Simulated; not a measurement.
# Tl4Mg4, PBE: a self-consistent calculation at fixed positions

Program: an electronic-structure code (development build), plane waves with its own PAW datasets. The cell is a crystal's, with a point defect. It was generated, and needn't be a real material.

## Input

Lengths are in Å, energies in eV and positions fractional. Keys for the starting density, mixing and convergence are left out.

```yaml
crystal:
  lattice:
    - [7.133637, 3.625423, -0.060851]
    - [-0.008927, 7.268699, -0.017209]
    - [-0.026123, -0.008604, 3.597182]
  atoms:
    - { symbol: Tl, position: [0.018783, 0.00559, 0.971133] }
    - { symbol: Mg, position: [0.992212, 0.471372, 0.980659] }
    - { symbol: Mg, position: [0.493389, 0.222712, 0.955563] }
    - { symbol: Mg, position: [0.477408, 0.745719, 0.092845] }
    - { symbol: Mg, position: [0.268877, 0.123059, 0.480401] }
    - { symbol: Tl, position: [0.24401, 0.604986, 0.534506] }
    - { symbol: Tl, position: [0.759003, 0.401058, 0.495008] }
    - { symbol: Tl, position: [0.740188, 0.890976, 0.453988] }
kpoints:
  mp_grid: { grid: [3, 3, 5], shift: [0.0, 0.5, 0.0] }
magnetization:
  spin_polarized: false
scf:
  occupations: { method: fermi_dirac, width: 0.0205 }
  lower_state_search: "off"
hamiltonian:
  pseudopotentials: { kind: paw }
  xc: pbe
basis:
  ecutwfc: 420
```

## Result

- Free energy: -53470.8875 eV per cell, -6683.8609 eV per atom (its zero depends on the PAW datasets)
- Energy extrapolated to zero smearing: -53470.8844 eV per cell
- Valence electrons: 92
- k-points at the start of the run: 23
- Spin: not polarised

Electrons near each atom are the smooth valence density's integral over a sphere (radii in Å: Tl 1.40, Mg 1.40). The spheres may overlap, only waves up to 11 Å⁻¹ are summed, and the values aren't ionic charges.

| Atom | Electrons |
|---|---|
| Tl 1 | 11.35 |
| Mg 2 | 8.92 |
| Mg 3 | 8.89 |
| Mg 4 | 8.89 |
| Mg 5 | 8.94 |
| Tl 6 | 11.36 |
| Tl 7 | 11.39 |
| Tl 8 | 11.33 |

Long-wave Fourier components of the smooth valence density, as its integral over the cell times exp(-iG·r), in electrons:

| h k l | d, Å | Re | Im |
|---|---|---|---|
| 1 0 0 | 7.138 | 1.56 | -0.30 |
| 0 1 0 | 6.484 | 0.80 | -0.81 |
| 1 1 0 | 6.471 | -0.32 | -1.67 |
| 1 -1 0 | 3.986 | -2.20 | 1.11 |
| 2 1 0 | 3.977 | 5.34 | -4.91 |
| 1 2 0 | 3.634 | -1.74 | 8.52 |
| 0 0 1 | 3.597 | -2.40 | -1.48 |
| 2 0 0 | 3.569 | -1.39 | 2.73 |
| 0 2 0 | 3.242 | 6.13 | -0.92 |
| 2 2 0 | 3.235 | -4.45 | -4.45 |
| 1 0 -1 | 3.231 | -0.59 | -6.28 |
| 1 0 1 | 3.193 | 4.73 | 2.72 |
| 1 1 -1 | 3.158 | 7.90 | -4.41 |
| 0 1 1 | 3.148 | 7.95 | -4.30 |

This state isn't known to be the ground state.
